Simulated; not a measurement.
# O6PtNa2H6, PBE: a self-consistent calculation at fixed positions

Program: an electronic-structure code (development build), plane waves with its own PAW datasets. The cell is disordered. It was generated, and needn't be a real material.

## Input

Lengths are in Å, energies in eV and positions fractional. Keys for the starting density, mixing and convergence are left out.

```yaml
crystal:
  lattice:
    - [5.264544, 0.056683, -0.104561]
    - [1.161602, 5.821703, -0.201333]
    - [-0.697351, -0.44313, 4.892843]
  atoms:
    - { symbol: O, position: [0.571352, 0.239384, 0.289965] }
    - { symbol: O, position: [0.345179, 0.502558, 0.114899] }
    - { symbol: O, position: [0.331407, 0.378697, 0.740678] }
    - { symbol: O, position: [0.125633, 0.835666, 0.579868] }
    - { symbol: O, position: [0.893009, 0.142422, 0.629686] }
    - { symbol: O, position: [0.391263, 0.9769, 0.803456] }
    - { symbol: Pt, position: [0.906628, 0.517433, 0.884157] }
    - { symbol: Na, position: [0.04062, 0.049967, 0.139425] }
    - { symbol: Na, position: [0.640275, 0.787511, 0.387327] }
    - { symbol: H, position: [0.640404, 0.108222, 0.841795] }
    - { symbol: H, position: [0.57011, 0.450285, 0.542076] }
    - { symbol: H, position: [0.077668, 0.66635, 0.292474] }
    - { symbol: H, position: [0.5007, 0.640361, 0.745719] }
    - { symbol: H, position: [0.685657, 0.863652, 0.937382] }
    - { symbol: H, position: [0.378355, 0.225092, 0.997698] }
kpoints:
  mp_grid: { grid: [4, 3, 4], shift: [0.0, 0.0, 0.5] }
magnetization:
  spin_polarized: false
scf:
  occupations: { method: fermi_dirac }
  lower_state_search: "off"
hamiltonian:
  pseudopotentials: { kind: paw }
  xc: pbe
basis:
  ecutwfc: 420
```

## Result

- Free energy: -18972.8950 eV per cell, -1264.8597 eV per atom (its zero depends on the PAW datasets)
- Energy extrapolated to zero smearing: -18972.7815 eV per cell
- Valence electrons: 78
- k-points at the start of the run: 24
- Spin: not polarised

Electrons near each atom are the smooth valence density's integral over a sphere (radii in Å: O 0.95, Pt 1.40, Na 1.40, H 0.66). The spheres may overlap, only waves up to 11 Å⁻¹ are summed, and the values aren't ionic charges.

| Atom | Electrons |
|---|---|
| O 1 | 5.33 |
| O 2 | 5.31 |
| O 3 | 5.30 |
| O 4 | 5.30 |
| O 5 | 5.29 |
| O 6 | 5.38 |
| Pt 7 | 16.60 |
| Na 8 | 8.24 |
| Na 9 | 8.26 |
| H 10 | 0.43 |
| H 11 | 0.45 |
| H 12 | 0.47 |
| H 13 | 0.46 |
| H 14 | 0.51 |
| H 15 | 0.45 |

Long-wave Fourier components of the smooth valence density, as its integral over the cell times exp(-iG·r), in electrons:

| h k l | d, Å | Re | Im |
|---|---|---|---|
| 0 1 0 | 5.770 | -3.65 | -0.54 |
| 1 0 0 | 5.105 | 6.13 | 2.53 |
| 0 0 1 | 4.862 | 6.60 | 8.09 |
| 1 1 0 | 4.238 | -2.68 | -1.96 |
| 0 1 -1 | 3.958 | -12.3 | 1.92 |
| 1 0 -1 | 3.785 | 5.22 | -10.5 |
| 1 1 -1 | 3.566 | -13.0 | 6.10 |
| 0 1 1 | 3.517 | -9.84 | -12.0 |
| 1 -1 0 | 3.511 | 1.73 | -3.13 |
| 1 0 1 | 3.305 | 9.70 | 3.65 |
| 1 1 1 | 2.919 | -1.99 | -11.4 |
| 0 2 0 | 2.885 | 10.4 | 0.16 |
| 1 -1 -1 | 2.874 | -8.77 | 6.78 |
| 1 -1 1 | 2.820 | 2.67 | -16.2 |

This state isn't known to be the ground state.
